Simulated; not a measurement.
# Fe2Rh8Sc4, r2SCAN +U: a self-consistent calculation at fixed positions

Program: an electronic-structure code (development build), plane waves with its own PAW datasets. The cell is a known structure type with other elements put in, at an estimated volume. It was generated, and needn't be a real material.

## Input

Lengths are in Å, energies in eV and positions fractional. Keys for the starting density, mixing and convergence are left out.

```yaml
crystal:
  lattice:
    - [0.0, 4.889883, 4.889883]
    - [4.889883, 0.0, 4.889883]
    - [4.889883, 4.889883, 0.0]
  atoms:
    - { symbol: Fe, position: [0.0, 0.0, 0.0] }
    - { symbol: Fe, position: [0.25, 0.25, 0.25] }
    - { symbol: Rh, position: [0.383, 0.383, 0.383] }
    - { symbol: Rh, position: [0.399, 0.867, 0.867] }
    - { symbol: Rh, position: [0.383, 0.383, 0.851] }
    - { symbol: Rh, position: [0.867, 0.399, 0.867] }
    - { symbol: Rh, position: [0.851, 0.383, 0.383] }
    - { symbol: Rh, position: [0.867, 0.867, 0.867] }
    - { symbol: Rh, position: [0.383, 0.851, 0.383] }
    - { symbol: Rh, position: [0.867, 0.867, 0.399] }
    - { symbol: Sc, position: [0.625, 0.625, 0.625] }
    - { symbol: Sc, position: [0.125, 0.625, 0.625] }
    - { symbol: Sc, position: [0.625, 0.625, 0.125] }
    - { symbol: Sc, position: [0.625, 0.125, 0.625] }
kpoints:
  mp_grid: { grid: [3, 3, 3], shift: [0.0, 0.0, 0.0] }
magnetization:
  spin_polarized: false
scf:
  occupations: { method: fermi_dirac }
  lower_state_search: "off"
hamiltonian:
  pseudopotentials: { kind: paw }
  xc: r2scan
  hubbard:
    projectors: atomic
    sites:
      - { species: Fe, l: d, u_eff: 4.9 }
      - { species: Rh, l: d, u_eff: 2.6 }
basis:
  ecutwfc: 500
```

## Result

- Free energy: -68826.0524 eV per cell, -4916.1466 eV per atom (its zero depends on the PAW datasets)
- Energy extrapolated to zero smearing: -68825.8907 eV per cell
- Valence electrons: 212
- k-points at the start of the run: 4
- Spin: not polarised

Electrons near each atom are the smooth valence density's integral over a sphere (radii in Å: Fe 1.40, Rh 1.40, Sc 1.40). The spheres may overlap, only waves up to 11 Å⁻¹ are summed, and the values aren't ionic charges.

| Atom | Electrons |
|---|---|
| Fe 1 | 16.15 |
| Fe 2 | 16.15 |
| Rh 3 | 16.62 |
| Rh 4 | 16.62 |
| Rh 5 | 16.62 |
| Rh 6 | 16.62 |
| Rh 7 | 16.62 |
| Rh 8 | 16.62 |
| Rh 9 | 16.62 |
| Rh 10 | 16.62 |
| Sc 11 | 10.60 |
| Sc 12 | 10.60 |
| Sc 13 | 10.60 |
| Sc 14 | 10.60 |

Eigenvalues of the Hubbard occupation matrices (for one spin):

- Fe 1 3d: 0.53 0.53 0.53 0.97 0.97
- Fe 2 3d: 0.53 0.53 0.53 0.97 0.97
- Rh 3 4d: 0.85 0.93 0.93 0.93 0.93
- Rh 4 4d: 0.85 0.93 0.93 0.93 0.93
- Rh 5 4d: 0.85 0.93 0.93 0.93 0.93
- Rh 6 4d: 0.85 0.93 0.93 0.93 0.93
- Rh 7 4d: 0.85 0.93 0.93 0.93 0.93
- Rh 8 4d: 0.85 0.93 0.93 0.93 0.93
- Rh 9 4d: 0.85 0.93 0.93 0.93 0.93
- Rh 10 4d: 0.85 0.93 0.93 0.93 0.93

Long-wave Fourier components of the smooth valence density, as its integral over the cell times exp(-iG·r), in electrons:

| h k l | d, Å | Re | Im |
|---|---|---|---|
| 0 0 1 | 5.646 | -4.88 | 4.88 |
| 0 1 0 | 5.646 | -4.88 | 4.88 |
| 1 0 0 | 5.646 | -4.88 | 4.88 |
| 1 1 1 | 5.646 | -4.88 | -4.88 |
| 0 1 -1 | 3.458 | 25.5 | 0.00 |
| 1 0 -1 | 3.458 | 25.5 | 0.00 |
| 1 1 2 | 3.458 | 25.5 | 0.00 |
| 1 2 1 | 3.458 | 25.5 | 0.00 |
| 1 -1 0 | 3.458 | 25.5 | 0.00 |
| 2 1 1 | 3.458 | 25.5 | 0.00 |
| 0 1 2 | 2.949 | 18.6 | 18.6 |
| 0 2 1 | 2.949 | 18.6 | 18.6 |
| 1 0 2 | 2.949 | 18.6 | 18.6 |
| 1 1 -1 | 2.949 | 18.6 | -18.6 |

A later search on this cell and these settings reached a state 154 meV per atom lower, so the state above isn't the ground state.
